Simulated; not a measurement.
# Cu4Yb4Ge4, PBE: a self-consistent calculation at fixed positions

Program: an electronic-structure code (development build), plane waves with its own PAW datasets. The cell is a slab in vacuum. It was generated, and needn't be a real material.

## Input

Lengths are in Å, energies in eV and positions fractional. Keys for the starting density, mixing and convergence are left out.

```yaml
crystal:
  lattice:
    - [4.252218, 0.0, 0.0]
    - [-0.040582, -6.836544, 0.0]
    - [0.0, 0.0, 16.843772]
  atoms:
    - { symbol: Cu, position: [0.570713, 0.732567, 0.03179] }
    - { symbol: Cu, position: [0.020688, 0.709062, 0.253288] }
    - { symbol: Cu, position: [0.058315, 0.247724, 0.11218] }
    - { symbol: Cu, position: [0.589808, 0.225136, 0.335895] }
    - { symbol: Yb, position: [0.553698, 0.987425, 0.187826] }
    - { symbol: Yb, position: [0.020815, 0.0634, 0.399757] }
    - { symbol: Yb, position: [0.589517, 0.511248, 0.177721] }
    - { symbol: Yb, position: [0.061524, 0.519446, 0.402263] }
    - { symbol: Ge, position: [0.605118, 0.273648, 0.041225] }
    - { symbol: Ge, position: [0.091438, 0.268144, 0.250284] }
    - { symbol: Ge, position: [0.059495, 0.742807, 0.107524] }
    - { symbol: Ge, position: [0.585704, 0.791641, 0.328144] }
kpoints:
  mp_grid: { grid: [4, 3, 1], shift: [0.0, 0.0, 0.0] }
magnetization:
  spin_polarized: false
scf:
  occupations: { method: fermi_dirac }
  lower_state_search: "off"
hamiltonian:
  pseudopotentials: { kind: paw }
  xc: pbe
basis:
  ecutwfc: 420
```

## Result

- Free energy: -98859.9761 eV per cell, -8238.3313 eV per atom (its zero depends on the PAW datasets)
- Energy extrapolated to zero smearing: -98859.7320 eV per cell
- Valence electrons: 228
- k-points at the start of the run: 7
- Spin: not polarised

Electrons near each atom are the smooth valence density's integral over a sphere (radii in Å: Cu 1.40, Yb 1.40, Ge 1.40). The spheres may overlap, only waves up to 11 Å⁻¹ are summed, and the values aren't ionic charges.

| Atom | Electrons |
|---|---|
| Cu 1 | 18.30 |
| Cu 2 | 18.75 |
| Cu 3 | 18.67 |
| Cu 4 | 18.66 |
| Yb 5 | 22.15 |
| Yb 6 | 22.16 |
| Yb 7 | 22.21 |
| Yb 8 | 22.04 |
| Ge 9 | 12.78 |
| Ge 10 | 13.12 |
| Ge 11 | 13.00 |
| Ge 12 | 13.08 |

Long-wave Fourier components of the smooth valence density, as the integral over the cell of the density times exp(-iG·r), in electrons:

| h k l | d, Å | Re | Im |
|---|---|---|---|
| 0 0 1 | 16.844 | 21.3 | -160 |
| 0 0 2 | 8.422 | -29.0 | -7.47 |
| 0 1 0 | 6.837 | -5.64 | -3.36 |
| 0 1 1 | 6.335 | -10.1 | 12.2 |
| 0 1 -1 | 6.335 | -3.30 | 8.54 |
| 0 0 3 | 5.615 | 12.2 | -42.2 |
| 0 1 2 | 5.308 | 4.18 | 5.73 |
| 0 1 -2 | 5.308 | -11.5 | -8.95 |
| 0 1 3 | 4.339 | -10.4 | 2.41 |
| 0 1 -3 | 4.339 | 19.0 | -2.08 |
| 1 0 0 | 4.252 | 6.58 | 17.4 |
| 0 0 4 | 4.211 | -30.0 | 4.28 |
| 1 0 1 | 4.123 | -24.6 | 6.76 |
| 1 0 -1 | 4.123 | -46.0 | 19.9 |

This state isn't known to be the ground state.
